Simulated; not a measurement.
# PbCs2F12, PBE: a self-consistent calculation at fixed positions

Program: an electronic-structure code (development build), plane waves with its own PAW datasets. The cell is a crystal's, with a point defect. It was generated, and needn't be a real material.

## Input

Lengths are in Å, energies in eV and positions fractional. Keys for the starting density, mixing and convergence are left out.

```yaml
crystal:
  lattice:
    - [5.428228, -0.006581, 0.019123]
    - [-0.006581, 5.418433, -0.017453]
    - [0.036694, -0.03349, 10.422132]
  atoms:
    - { symbol: Pb, position: [0.998581, 0.00644, 0.750548] }
    - { symbol: Cs, position: [0.489874, 0.487284, 0.000168] }
    - { symbol: Cs, position: [0.497946, 0.513538, 0.504677] }
    - { symbol: F, position: [0.290525, 0.697892, 0.2519] }
    - { symbol: F, position: [0.703559, 0.705004, 0.749972] }
    - { symbol: F, position: [0.703436, 0.295681, 0.244701] }
    - { symbol: F, position: [0.300271, 0.289081, 0.751529] }
    - { symbol: F, position: [0.276015, 0.126285, 0.108676] }
    - { symbol: F, position: [0.12664, 0.719162, 0.890626] }
    - { symbol: F, position: [0.720251, 0.86541, 0.105497] }
    - { symbol: F, position: [0.889495, 0.275131, 0.885007] }
    - { symbol: F, position: [0.720571, 0.122759, 0.608483] }
    - { symbol: F, position: [0.884871, 0.720858, 0.387441] }
    - { symbol: F, position: [0.271802, 0.873552, 0.608805] }
    - { symbol: F, position: [0.127321, 0.289555, 0.39567] }
kpoints:
  mp_grid: { grid: [4, 4, 2], shift: [0.5, 0.0, 0.0] }
magnetization:
  spin_polarized: false
scf:
  occupations: { method: fermi_dirac }
  lower_state_search: "off"
hamiltonian:
  pseudopotentials: { kind: paw }
  xc: pbe
basis:
  ecutwfc: 420
```

## Result

- Free energy: -32929.3177 eV per cell, -2195.2878 eV per atom (its zero depends on the PAW datasets)
- Energy extrapolated to zero smearing: -32928.7925 eV per cell
- Valence electrons: 116
- k-points at the start of the run: 16
- Spin: not polarised

Electrons near each atom are the smooth valence density's integral over a sphere (radii in Å: Pb 1.40, Cs 1.40, F 0.96). The spheres may overlap, only waves up to 11 Å⁻¹ are summed, and the values aren't ionic charges.

| Atom | Electrons |
|---|---|
| Pb 1 | 11.80 |
| Cs 2 | 6.62 |
| Cs 3 | 6.63 |
| F 4 | 6.34 |
| F 5 | 6.54 |
| F 6 | 6.34 |
| F 7 | 6.56 |
| F 8 | 6.37 |
| F 9 | 6.56 |
| F 10 | 6.36 |
| F 11 | 6.61 |
| F 12 | 6.57 |
| F 13 | 6.35 |
| F 14 | 6.58 |
| F 15 | 6.36 |

Long-wave Fourier components of the smooth valence density, as its integral over the cell times exp(-iG·r), in electrons:

| h k l | d, Å | Re | Im |
|---|---|---|---|
| 0 0 1 | 10.422 | 0.14 | 13.5 |
| 1 0 0 | 5.428 | 5.88 | -1.31 |
| 0 1 0 | 5.418 | 4.43 | -0.17 |
| 0 0 2 | 5.211 | -14.5 | -0.32 |
| 1 0 1 | 4.828 | -0.18 | 9.99 |
| 0 1 -1 | 4.820 | -0.81 | -11.9 |
| 1 0 -1 | 4.800 | 0.08 | -10.0 |
| 0 1 1 | 4.795 | 0.94 | 10.2 |
| 1 -1 0 | 3.839 | 13.9 | 0.84 |
| 1 1 0 | 3.830 | 13.1 | 0.78 |
| 1 0 2 | 3.772 | -7.21 | 20.4 |
| 0 1 -2 | 3.768 | -7.84 | 21.0 |
| 1 0 -2 | 3.746 | -9.38 | -22.3 |
| 0 1 2 | 3.744 | -8.12 | -19.8 |

This state isn't known to be the ground state.
